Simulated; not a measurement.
# Al2Sn2Sr3, PBE: a self-consistent calculation at fixed positions

Program: an electronic-structure code (development build), plane waves with its own PAW datasets. The cell is a known structure type with other elements put in, at an estimated volume. It was generated, and needn't be a real material.

## Input

Lengths are in Å, energies in eV and positions fractional. Keys for the starting density, mixing and convergence are left out.

```yaml
crystal:
  lattice:
    - [0.0, 0.0, 5.027741]
    - [4.416337, 0.0, 0.0]
    - [2.208168, 9.918012, -2.51387]
  atoms:
    - { symbol: Al, position: [0.4378, 0.0622, 0.8756] }
    - { symbol: Al, position: [0.5622, 0.9378, 0.1244] }
    - { symbol: Sn, position: [0.3629, 0.6371, 0.7258] }
    - { symbol: Sn, position: [0.6371, 0.3629, 0.2742] }
    - { symbol: Sr, position: [0.0, 0.5, 0.0] }
    - { symbol: Sr, position: [0.1829, 0.8171, 0.3658] }
    - { symbol: Sr, position: [0.8171, 0.1829, 0.6342] }
kpoints:
  mp_grid: { grid: [4, 4, 2], shift: [0.5, 0.5, 0.0] }
magnetization:
  spin_polarized: false
scf:
  occupations: { method: fermi_dirac }
  lower_state_search: "off"
hamiltonian:
  pseudopotentials: { kind: paw }
  xc: pbe
basis:
  ecutwfc: 420
```

## Result

- Free energy: -23759.7280 eV per cell, -3394.2469 eV per atom (its zero depends on the PAW datasets)
- Energy extrapolated to zero smearing: -23759.6942 eV per cell
- Valence electrons: 64
- k-points at the start of the run: 16
- Spin: not polarised

Electrons near each atom are the smooth valence density's integral over a sphere (radii in Å: Al 1.40, Sn 1.40, Sr 1.40). The spheres may overlap, only waves up to 11 Å⁻¹ are summed, and the values aren't ionic charges.

| Atom | Electrons |
|---|---|
| Al 1 | 2.12 |
| Al 2 | 2.12 |
| Sn 3 | 12.39 |
| Sn 4 | 12.39 |
| Sr 5 | 8.00 |
| Sr 6 | 8.01 |
| Sr 7 | 8.01 |

Long-wave Fourier components of the smooth valence density, as its integral over the cell times exp(-iG·r), in electrons:

| h k l | d, Å | Re | Im |
|---|---|---|---|
| 0 0 1 | 9.918 | -3.23 | 0.00 |
| 0 0 2 | 4.959 | -16.1 | 0.00 |
| 1 0 0 | 4.874 | -4.83 | 0.00 |
| 1 0 -1 | 4.874 | -4.83 | 0.00 |
| 0 1 0 | 4.311 | -12.3 | 0.00 |
| 0 1 1 | 4.311 | -12.3 | 0.00 |
| 1 0 -2 | 4.002 | 10.7 | 0.00 |
| 1 0 1 | 4.002 | 10.7 | 0.00 |
| 0 1 2 | 3.672 | 0.75 | 0.00 |
| 0 1 -1 | 3.672 | 0.75 | 0.00 |
| 1 1 0 | 3.318 | 21.5 | 0.00 |
| 1 -1 -1 | 3.318 | 21.5 | 0.00 |
| 0 0 3 | 3.306 | 20.5 | 0.00 |
| 1 -1 -2 | 3.147 | -14.9 | 0.00 |

This state isn't known to be the ground state.
